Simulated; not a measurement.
# I3Y, a composed functional: a self-consistent calculation at fixed positions

Program: an electronic-structure code (development build), plane waves with its own PAW datasets. The cell is a known structure type with other elements put in, then strained and with its atoms displaced. It was generated, and needn't be a real material.

## Input

Lengths are in Å, energies in eV and positions fractional. Keys for the starting density, mixing and convergence are left out.

```yaml
crystal:
  lattice:
    - [5.359944, 0.000395, -0.002054]
    - [0.000395, 5.359576, -0.000342]
    - [-0.002054, -0.000342, 5.356335]
  atoms:
    - { symbol: I, position: [0.056363, 0.493792, 0.484993] }
    - { symbol: I, position: [0.540873, 0.01351, 0.617694] }
    - { symbol: I, position: [0.517614, 0.568598, 0.849622] }
    - { symbol: "Y", position: [0.051227, 0.8249, 0.051722] }
kpoints:
  mp_grid: { grid: [4, 4, 4], shift: [0.5, 0.5, 0.5] }
magnetization:
  spin_polarized: false
scf:
  occupations: { method: fermi_dirac }
  lower_state_search: "off"
hamiltonian:
  pseudopotentials: { kind: paw }
  xc:
    exchange: { pbe: { weight: 1.0, kappa: 0.955, mu: 0.1667 } }
    correlation: lda
basis:
  ecutwfc: 420
```

## Result

- Free energy: -26439.9800 eV per cell, -6609.9950 eV per atom (its zero depends on the PAW datasets)
- Energy extrapolated to zero smearing: -26439.9397 eV per cell
- Valence electrons: 62
- k-points at the start of the run: 32
- Spin: not polarised

Electrons near each atom are the smooth valence density's integral over a sphere (radii in Å: I 1.40, Y 1.40). The spheres may overlap, only waves up to 11 Å⁻¹ are summed, and the values aren't ionic charges.

| Atom | Electrons |
|---|---|
| I 1 | 15.18 |
| I 2 | 15.21 |
| I 3 | 15.24 |
| Y 4 | 8.72 |

Long-wave Fourier components of the smooth valence density, as the integral over the cell of the density times exp(-iG·r), in electrons:

| h k l | d, Å | Re | Im |
|---|---|---|---|
| 1 0 0 | 5.360 | -6.92 | -2.31 |
| 0 1 0 | 5.360 | -9.41 | 11.4 |
| 0 0 1 | 5.356 | -8.66 | 17.0 |
| 1 0 -1 | 3.790 | 0.28 | 21.2 |
| 1 1 0 | 3.790 | -7.96 | 6.26 |
| 1 -1 0 | 3.790 | -10.8 | 3.99 |
| 0 1 -1 | 3.789 | 0.93 | 10.1 |
| 0 1 1 | 3.788 | -2.16 | 9.30 |
| 1 0 1 | 3.787 | -8.08 | -19.8 |
| 1 1 -1 | 3.095 | 22.4 | -5.68 |
| 1 -1 -1 | 3.094 | 28.9 | -10.2 |
| 1 1 1 | 3.093 | 29.5 | -4.99 |
| 1 -1 1 | 3.093 | 18.5 | -6.62 |
| 2 0 0 | 2.680 | 27.4 | -15.2 |

This state isn't known to be the ground state.
